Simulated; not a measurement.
# PbO6Li8, r2SCAN: a self-consistent calculation at fixed positions

Program: an electronic-structure code (development build), plane waves with its own PAW datasets. The cell is a slab in vacuum. It was generated, and needn't be a real material.

## Input

Lengths are in Å, energies in eV and positions fractional. Keys for the starting density, mixing and convergence are left out.

```yaml
crystal:
  lattice:
    - [5.640643, 0.0, 0.0]
    - [-2.804443, -5.45665, 0.0]
    - [0.0, 0.0, 20.99005074]
  atoms:
    - { symbol: Pb, position: [0.2691, 0.803649, 0.54281221] }
    - { symbol: O, position: [0.532898, 0.100515, 0.49521337] }
    - { symbol: O, position: [0.154802, 0.23684, 0.41873049] }
    - { symbol: O, position: [0.073013, 0.034573, 0.56910139] }
    - { symbol: O, position: [0.944841, 0.48893, 0.59504624] }
    - { symbol: O, position: [0.037124, 0.661214, 0.46366967] }
    - { symbol: O, position: [0.478843, 0.57761, 0.52872883] }
    - { symbol: Li, position: [0.381447, 0.034988, 0.40495376] }
    - { symbol: Li, position: [0.799791, 0.847864, 0.47845074] }
    - { symbol: Li, position: [0.781692, 0.129294, 0.56666776] }
    - { symbol: Li, position: [0.825539, 0.295094, 0.43937486] }
    - { symbol: Li, position: [0.27372, 0.237049, 0.49821434] }
    - { symbol: Li, position: [0.680481, 0.447929, 0.52556436] }
    - { symbol: Li, position: [0.298852, 0.576993, 0.4499713] }
    - { symbol: Li, position: [0.230928, 0.374034, 0.58832552] }
kpoints:
  mp_grid: { grid: [4, 4, 1], shift: [0.0, 0.5, 0.0] }
magnetization:
  spin_polarized: false
scf:
  occupations: { method: fermi_dirac, width: 0.0386 }
  lower_state_search: "off"
hamiltonian:
  pseudopotentials: { kind: paw }
  xc: r2scan
efield:
  axis: 3
  dipole_correction: true
  amplitude: 0.01
basis:
  ecutwfc: 500
```

## Result

- Free energy: -16978.0757 eV per cell, -1131.8717 eV per atom (its zero depends on the PAW datasets)
- Energy extrapolated to zero smearing: -16978.0757 eV per cell
- Valence electrons: 74
- k-points at the start of the run: 8
- Spin: not polarised

Electrons near each atom are the smooth valence density's integral over a sphere (radii in Å: Pb 1.40, O 0.95, Li 1.40). The spheres may overlap, only waves up to 11 Å⁻¹ are summed, and the values aren't ionic charges.

| Atom | Electrons |
|---|---|
| Pb 1 | 12.33 |
| O 2 | 5.77 |
| O 3 | 5.59 |
| O 4 | 5.64 |
| O 5 | 5.56 |
| O 6 | 5.73 |
| O 7 | 5.75 |
| Li 8 | 2.68 |
| Li 9 | 2.79 |
| Li 10 | 3.23 |
| Li 11 | 3.17 |
| Li 12 | 4.30 |
| Li 13 | 4.24 |
| Li 14 | 4.00 |
| Li 15 | 3.66 |

Long-wave Fourier components of the smooth valence density, as its integral over the cell times exp(-iG·r), in electrons:

| h k l | d, Å | Re | Im |
|---|---|---|---|
| 0 0 1 | 20.990 | -68.5 | 5.34 |
| 0 0 2 | 10.495 | 53.8 | -9.32 |
| 0 0 3 | 6.997 | -34.1 | 11.1 |
| 0 1 0 | 5.457 | -0.95 | 0.69 |
| 0 1 1 | 5.281 | -2.69 | -3.23 |
| 0 1 -1 | 5.281 | 3.86 | -0.01 |
| 0 0 4 | 5.247 | 14.7 | -10.6 |
| 1 0 0 | 5.017 | 6.16 | -16.7 |
| 1 -1 0 | 5.005 | -8.61 | -3.01 |
| 1 0 1 | 4.879 | -4.74 | 17.2 |
| 1 0 -1 | 4.879 | -3.94 | 13.4 |
| 1 -1 1 | 4.869 | 8.66 | 0.50 |
| 1 -1 -1 | 4.869 | 7.56 | 5.59 |
| 0 1 2 | 4.841 | 6.07 | 6.06 |

This state isn't known to be the ground state.
